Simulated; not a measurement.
# Co2Yb2Ge2, a composed functional: a self-consistent calculation at fixed positions

Program: an electronic-structure code (development build), plane waves with its own PAW datasets. The cell is a known structure type with other elements put in, then strained and with its atoms displaced. It was generated, and needn't be a real material.

## Input

Lengths are in Å, energies in eV and positions fractional. Keys for the starting density, mixing and convergence are left out.

```yaml
crystal:
  lattice:
    - [-0.124092, 3.826394, 0.118809]
    - [5.1994, -2.081773, -0.127052]
    - [-1.164545, 1.789651, -5.461468]
  atoms:
    - { symbol: Co, position: [0.200256, 0.808413, 0.441549] }
    - { symbol: Co, position: [0.793488, 0.186262, 0.605558] }
    - { symbol: Yb, position: [0.431182, 0.641685, 0.778268] }
    - { symbol: Yb, position: [0.557132, 0.329762, 0.209071] }
    - { symbol: Ge, position: [0.190178, 0.127461, 0.812255] }
    - { symbol: Ge, position: [0.850061, 0.885344, 0.167182] }
kpoints:
  mp_grid: { grid: [5, 4, 3], shift: [0.5, 0.5, 0.0] }
magnetization:
  spin_polarized: false
scf:
  occupations: { method: fermi_dirac }
  lower_state_search: "off"
hamiltonian:
  pseudopotentials: { kind: paw }
  xc: { exchange: { rpbe: 0.73, b88: 0.27 }, correlation: lda }
basis:
  ecutwfc: 420
```

## Result

- Free energy: -46787.3932 eV per cell, -7797.8989 eV per atom (its zero depends on the PAW datasets)
- Energy extrapolated to zero smearing: -46787.2350 eV per cell
- Valence electrons: 110
- k-points at the start of the run: 30
- Spin: not polarised

Electrons near each atom are the smooth valence density's integral over a sphere (radii in Å: Co 1.39, Yb 1.40, Ge 1.40). The spheres may overlap, only waves up to 11 Å⁻¹ are summed, and the values aren't ionic charges.

| Atom | Electrons |
|---|---|
| Co 1 | 16.64 |
| Co 2 | 16.80 |
| Yb 3 | 22.21 |
| Yb 4 | 22.14 |
| Ge 5 | 13.47 |
| Ge 6 | 13.23 |

Long-wave Fourier components of the smooth valence density, as its integral over the cell times exp(-iG·r), in electrons:

| h k l | d, Å | Re | Im |
|---|---|---|---|
| 0 0 1 | 5.527 | -6.75 | 5.06 |
| 0 1 0 | 5.040 | 6.04 | -2.57 |
| 0 1 -1 | 4.125 | -2.59 | -1.65 |
| 1 -1 1 | 3.486 | -8.11 | -1.37 |
| 1 -1 0 | 3.464 | 5.67 | -2.17 |
| 1 0 0 | 3.440 | -14.9 | -2.31 |
| 0 1 1 | 3.421 | -9.54 | -4.28 |
| 1 0 1 | 3.215 | 7.31 | 1.66 |
| 0 0 2 | 2.764 | -27.7 | -7.38 |
| 1 0 -1 | 2.695 | -22.8 | 2.93 |
| 0 1 -2 | 2.639 | 30.4 | 10.5 |
| 1 -2 1 | 2.613 | 48.4 | -6.37 |
| 1 -1 2 | 2.611 | -20.8 | -1.66 |
| 1 -1 -1 | 2.583 | 55.1 | 0.31 |

This state isn't known to be the ground state.
